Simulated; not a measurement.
# O7Be4Te, r2SCAN: a self-consistent calculation at fixed positions

Program: an electronic-structure code (development build), plane waves with its own PAW datasets. The cell is strained, with displaced atoms. It was generated, and needn't be a real material.

## Input

Lengths are in Å, energies in eV and positions fractional. Keys for the starting density, mixing and convergence are left out.

```yaml
crystal:
  lattice:
    - [0.01009, 3.685308, 3.683364]
    - [3.678302, -0.0278, 3.721254]
    - [3.710706, 3.755603, -0.060205]
  atoms:
    - { symbol: O, position: [0.760145, 0.750125, 0.745417] }
    - { symbol: O, position: [0.746894, 0.258007, 0.260879] }
    - { symbol: O, position: [0.732976, 0.237698, 0.766224] }
    - { symbol: O, position: [0.247978, 0.743993, 0.766452] }
    - { symbol: O, position: [0.243947, 0.736428, 0.260127] }
    - { symbol: O, position: [0.762836, 0.764188, 0.242888] }
    - { symbol: O, position: [0.255035, 0.247372, 0.747566] }
    - { symbol: Be, position: [0.609192, 0.634217, 0.636887] }
    - { symbol: Be, position: [0.107081, 0.640779, 0.623796] }
    - { symbol: Be, position: [0.624749, 0.62561, 0.11773] }
    - { symbol: Be, position: [0.604401, 0.121385, 0.644763] }
    - { symbol: Te, position: [0.994416, 0.002464, 0.008912] }
kpoints:
  mp_grid: { grid: [4, 4, 4], shift: [0.0, 0.0, 0.0] }
magnetization:
  spin_polarized: false
scf:
  occupations: { method: gaussian, width: 0.036 }
  lower_state_search: "off"
hamiltonian:
  pseudopotentials: { kind: paw }
  xc: r2scan
basis:
  ecutwfc: 500
```

## Result

- Free energy: -11357.0777 eV per cell, -946.4231 eV per atom (its zero depends on the PAW datasets)
- Energy extrapolated to zero smearing: -11357.0777 eV per cell
- Valence electrons: 66
- k-points at the start of the run: 36
- Spin: not polarised

Electrons near each atom are the smooth valence density's integral over a sphere (radii in Å: O 0.95, Be 1.31, Te 1.40). The spheres may overlap, only waves up to 11 Å⁻¹ are summed, and the values aren't ionic charges.

| Atom | Electrons |
|---|---|
| O 1 | 6.08 |
| O 2 | 5.97 |
| O 3 | 5.97 |
| O 4 | 6.02 |
| O 5 | 5.99 |
| O 6 | 6.03 |
| O 7 | 5.99 |
| Be 8 | 4.54 |
| Be 9 | 5.13 |
| Be 10 | 4.55 |
| Be 11 | 5.41 |
| Te 12 | 16.11 |

Long-wave Fourier components of the smooth valence density, as the integral over the cell of the density times exp(-iG·r), in electrons:

| h k l | d, Å | Re | Im |
|---|---|---|---|
| 0 0 1 | 4.356 | 10.8 | 6.15 |
| 0 1 0 | 4.306 | 10.4 | 6.52 |
| 1 1 1 | 4.264 | 10.3 | -7.11 |
| 1 0 0 | 4.248 | 10.3 | 6.85 |
| 1 0 1 | 3.733 | 15.4 | -0.93 |
| 1 1 0 | 3.731 | 15.4 | 3.16 |
| 0 1 1 | 3.689 | 15.3 | -0.02 |
| 0 1 -1 | 2.674 | 4.08 | -0.04 |
| 1 1 2 | 2.639 | 4.01 | 0.38 |
| 1 0 -1 | 2.631 | 3.81 | 1.66 |
| 1 2 1 | 2.616 | 3.93 | 2.20 |
| 1 -1 0 | 2.609 | 3.86 | -0.20 |
| 2 1 1 | 2.605 | 4.04 | -1.13 |
| 1 0 2 | 2.273 | 7.73 | -4.05 |

This state isn't known to be the ground state.
